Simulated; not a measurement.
# S4Cl4Nb2, PBEsol: a self-consistent calculation at fixed positions

Program: an electronic-structure code (development build), plane waves with its own PAW datasets. The cell is a slab in vacuum. It was generated, and needn't be a real material.

## Input

Lengths are in Å, energies in eV and positions fractional. Keys for the starting density, mixing and convergence are left out.

```yaml
crystal:
  lattice:
    - [6.720305, 0.0, 0.0]
    - [0.950337, -6.283711, 0.0]
    - [0.0, 0.0, 21.71161704]
  atoms:
    - { symbol: S, position: [0.416803, 0.14889, 0.45964382] }
    - { symbol: S, position: [0.836592, 0.29333, 0.53067815] }
    - { symbol: Cl, position: [0.483288, 0.986509, 0.60231494] }
    - { symbol: Cl, position: [0.877371, 0.812055, 0.49354823] }
    - { symbol: Cl, position: [0.769629, 0.44729, 0.39768506] }
    - { symbol: Cl, position: [0.357886, 0.635796, 0.50536243] }
    - { symbol: Nb, position: [0.150843, 0.013726, 0.52820049] }
    - { symbol: Nb, position: [0.098412, 0.398261, 0.46570564] }
    - { symbol: S, position: [0.191316, 0.062698, 0.41515994] }
    - { symbol: S, position: [0.056404, 0.385863, 0.57373121] }
kpoints:
  mp_grid: { grid: [3, 3, 1], shift: [0.0, 0.0, 0.0] }
magnetization:
  spin_polarized: false
scf:
  occupations: { method: fermi_dirac }
hamiltonian:
  pseudopotentials: { kind: paw }
  xc: pbesol
basis:
  ecutwfc: 420
efield:
  axis: 3
  dipole_correction: true
```

## Result

- Free energy: -16781.4446 eV per cell, -1678.1445 eV per atom (its zero depends on the PAW datasets)
- Energy extrapolated to zero smearing: -16781.4442 eV per cell
- Valence electrons: 78
- k-points at the start of the run: 5
- Spin: not polarised

Electrons near each atom are the smooth valence density's integral over a sphere (radii in Å: S 1.32, Cl 1.28, Nb 1.40). The spheres may overlap, only waves up to 11 Å⁻¹ are summed, and the values aren't ionic charges.

| Atom | Electrons |
|---|---|
| S 1 | 5.58 |
| S 2 | 5.65 |
| Cl 3 | 6.11 |
| Cl 4 | 6.17 |
| Cl 5 | 6.13 |
| Cl 6 | 6.18 |
| Nb 7 | 11.28 |
| Nb 8 | 11.50 |
| S 9 | 5.66 |
| S 10 | 5.70 |

Long-wave Fourier components of the smooth valence density, as its integral over the cell times exp(-iG·r), in electrons:

| h k l | d, Å | Re | Im |
|---|---|---|---|
| 0 0 1 | 21.712 | -71.8 | -1.22 |
| 0 0 2 | 10.856 | 55.6 | 1.98 |
| 0 0 3 | 7.237 | -35.6 | -2.03 |
| 1 0 0 | 6.645 | 15.2 | -14.9 |
| 1 0 1 | 6.354 | -13.5 | 12.1 |
| 1 0 -1 | 6.354 | -16.8 | 17.2 |
| 0 1 0 | 6.284 | 3.21 | -12.6 |
| 0 1 1 | 6.036 | -5.02 | 16.8 |
| 0 1 -1 | 6.036 | -0.63 | 5.60 |
| 1 0 2 | 5.667 | 12.6 | -10.4 |
| 1 0 -2 | 5.667 | 16.9 | -17.5 |
| 0 1 2 | 5.438 | 5.46 | -16.3 |
| 0 1 -2 | 5.438 | -1.76 | 1.59 |
| 0 0 4 | 5.428 | 18.2 | 1.48 |

This state isn't known to be the ground state.
